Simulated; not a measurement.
# Cu2Ti4S8, a composed functional: a self-consistent calculation at fixed positions

Program: an electronic-structure code (development build), plane waves with its own PAW datasets. The cell is a slab in vacuum. It was generated, and needn't be a real material.

## Input

Lengths are in Å, energies in eV and positions fractional. Keys for the starting density, mixing and convergence are left out.

```yaml
crystal:
  lattice:
    - [7.242091, 0.0, 0.0]
    - [3.422087, -6.319332, 0.0]
    - [0.0, 0.0, 21.66694161]
  atoms:
    - { symbol: Cu, position: [0.360772, 0.367439, 0.57334612] }
    - { symbol: Cu, position: [0.04346, 0.043697, 0.49880101] }
    - { symbol: Ti, position: [0.524212, 0.542864, 0.40716133] }
    - { symbol: Ti, position: [0.027852, 0.570961, 0.39230271] }
    - { symbol: Ti, position: [0.569865, 0.039067, 0.40607765] }
    - { symbol: Ti, position: [0.677306, 0.722382, 0.52681126] }
    - { symbol: S, position: [0.539673, 0.567905, 0.60255494] }
    - { symbol: S, position: [0.404084, 0.867906, 0.4640649] }
    - { symbol: S, position: [0.509026, 0.055162, 0.60044159] }
    - { symbol: S, position: [0.019768, 0.056222, 0.60509439] }
    - { symbol: S, position: [0.987887, 0.586666, 0.60769729] }
    - { symbol: S, position: [0.837809, 0.897051, 0.45327438] }
    - { symbol: S, position: [0.360997, 0.396725, 0.45864477] }
    - { symbol: S, position: [0.844641, 0.420469, 0.46233478] }
kpoints:
  mp_grid: { grid: [3, 3, 1], shift: [0.5, 0.5, 0.0] }
magnetization:
  spin_polarized: false
scf:
  occupations: { method: fermi_dirac }
  lower_state_search: "off"
hamiltonian:
  pseudopotentials: { kind: paw }
  xc: { exchange: { rpbe: 0.15, slater: 0.85 }, correlation: pbe }
efield:
  axis: 3
  dipole_correction: true
  amplitude: 0.006
basis:
  ecutwfc: 420
```

## Result

- Free energy: -29715.9142 eV per cell, -2122.5653 eV per atom (its zero depends on the PAW datasets)
- Energy extrapolated to zero smearing: -29715.5381 eV per cell
- Valence electrons: 134
- k-points at the start of the run: 5
- Spin: not polarised

Electrons near each atom are the smooth valence density's integral over a sphere (radii in Å: Cu 1.40, Ti 1.40, S 1.32). The spheres may overlap, only waves up to 11 Å⁻¹ are summed, and the values aren't ionic charges.

| Atom | Electrons |
|---|---|
| Cu 1 | 18.61 |
| Cu 2 | 18.41 |
| Ti 3 | 10.95 |
| Ti 4 | 10.60 |
| Ti 5 | 11.19 |
| Ti 6 | 11.06 |
| S 7 | 4.99 |
| S 8 | 5.48 |
| S 9 | 5.14 |
| S 10 | 4.83 |
| S 11 | 4.90 |
| S 12 | 5.64 |
| S 13 | 5.36 |
| S 14 | 5.35 |

Long-wave Fourier components of the smooth valence density, as its integral over the cell times exp(-iG·r), in electrons:

| h k l | d, Å | Re | Im |
|---|---|---|---|
| 0 0 1 | 21.667 | -118 | -1.69 |
| 0 0 2 | 10.834 | 77.4 | 2.93 |
| 0 0 3 | 7.222 | -29.3 | -3.38 |
| 1 0 0 | 6.368 | -10.2 | -1.70 |
| 0 1 0 | 6.319 | -6.37 | -0.34 |
| 1 1 0 | 6.198 | -4.73 | 9.32 |
| 1 0 1 | 6.110 | 14.4 | 0.73 |
| 1 0 -1 | 6.110 | 1.49 | 2.27 |
| 0 1 1 | 6.067 | 9.63 | 1.00 |
| 0 1 -1 | 6.067 | -3.45 | 0.22 |
| 1 1 1 | 5.959 | 1.82 | -4.16 |
| 1 1 -1 | 5.959 | 3.06 | -7.74 |
| 1 0 2 | 5.490 | -12.8 | 0.98 |
| 1 0 -2 | 5.490 | 9.50 | -2.60 |

This state isn't known to be the ground state.
